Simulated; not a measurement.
# RuF6Ba, a composed functional: a self-consistent calculation at fixed positions

Program: an electronic-structure code (development build), plane waves with its own PAW datasets. The cell is a known structure type with other elements put in, then strained and with its atoms displaced. It was generated, and needn't be a real material.

## Input

Lengths are in Å, energies in eV and positions fractional. Keys for the starting density, mixing and convergence are left out.

```yaml
crystal:
  lattice:
    - [3.679945, 2.126111, 2.409172]
    - [-3.681072, 2.123712, 2.412999]
    - [-0.002641, -4.240461, 2.40286]
  atoms:
    - { symbol: Ru, position: [0.005171, 0.035371, 0.98853] }
    - { symbol: F, position: [0.243446, 0.290288, 0.931537] }
    - { symbol: F, position: [0.939021, 0.253135, 0.320394] }
    - { symbol: F, position: [0.325892, 0.951539, 0.247079] }
    - { symbol: F, position: [0.75649, 0.704555, 0.088444] }
    - { symbol: F, position: [0.062267, 0.77829, 0.673191] }
    - { symbol: F, position: [0.689004, 0.068798, 0.767531] }
    - { symbol: Ba, position: [0.488103, 0.466264, 0.51526] }
kpoints:
  mp_grid: { grid: [4, 4, 4], shift: [0.5, 0.5, 0.5] }
magnetization:
  spin_polarized: false
scf:
  occupations: { method: fermi_dirac, width: 0.0774 }
  lower_state_search: "off"
hamiltonian:
  pseudopotentials: { kind: paw }
  xc:
    exchange: { pbe: { weight: 1.0, kappa: 1.041, mu: 0.128 } }
    correlation: pbesol
basis:
  ecutwfc: 420
```

## Result

- Free energy: -16500.0899 eV per cell, -2062.5112 eV per atom (its zero depends on the PAW datasets)
- Energy extrapolated to zero smearing: -16499.9587 eV per cell
- Valence electrons: 68
- k-points at the start of the run: 32
- Spin: not polarised

Electrons near each atom are the smooth valence density's integral over a sphere (radii in Å: Ru 1.40, F 0.96, Ba 1.40). The spheres may overlap, only waves up to 11 Å⁻¹ are summed, and the values aren't ionic charges.

| Atom | Electrons |
|---|---|
| Ru 1 | 16.68 |
| F 2 | 6.91 |
| F 3 | 6.73 |
| F 4 | 6.69 |
| F 5 | 6.67 |
| F 6 | 6.70 |
| F 7 | 6.78 |
| Ba 8 | 7.31 |

Long-wave Fourier components of the smooth valence density, as its integral over the cell times exp(-iG·r), in electrons:

| h k l | d, Å | Re | Im |
|---|---|---|---|
| 0 1 0 | 4.784 | 15.8 | -4.82 |
| 1 0 0 | 4.781 | 13.5 | -0.60 |
| 0 0 1 | 4.770 | 12.7 | 0.50 |
| 1 -1 0 | 3.680 | 14.5 | 0.66 |
| 1 0 -1 | 3.677 | 11.8 | -0.39 |
| 0 1 -1 | 3.675 | 13.3 | -3.42 |
| 1 1 0 | 3.145 | 6.51 | -2.08 |
| 0 1 1 | 3.142 | 10.1 | -0.81 |
| 1 0 1 | 3.139 | 7.93 | 0.97 |
| 1 -1 -1 | 2.916 | 15.6 | 1.56 |
| 1 1 -1 | 2.915 | 14.7 | -6.42 |
| 1 -1 1 | 2.912 | 15.6 | 3.98 |
| 1 1 1 | 2.408 | -22.5 | 0.91 |
| 0 2 0 | 2.392 | -1.69 | -1.76 |

This state isn't known to be the ground state.
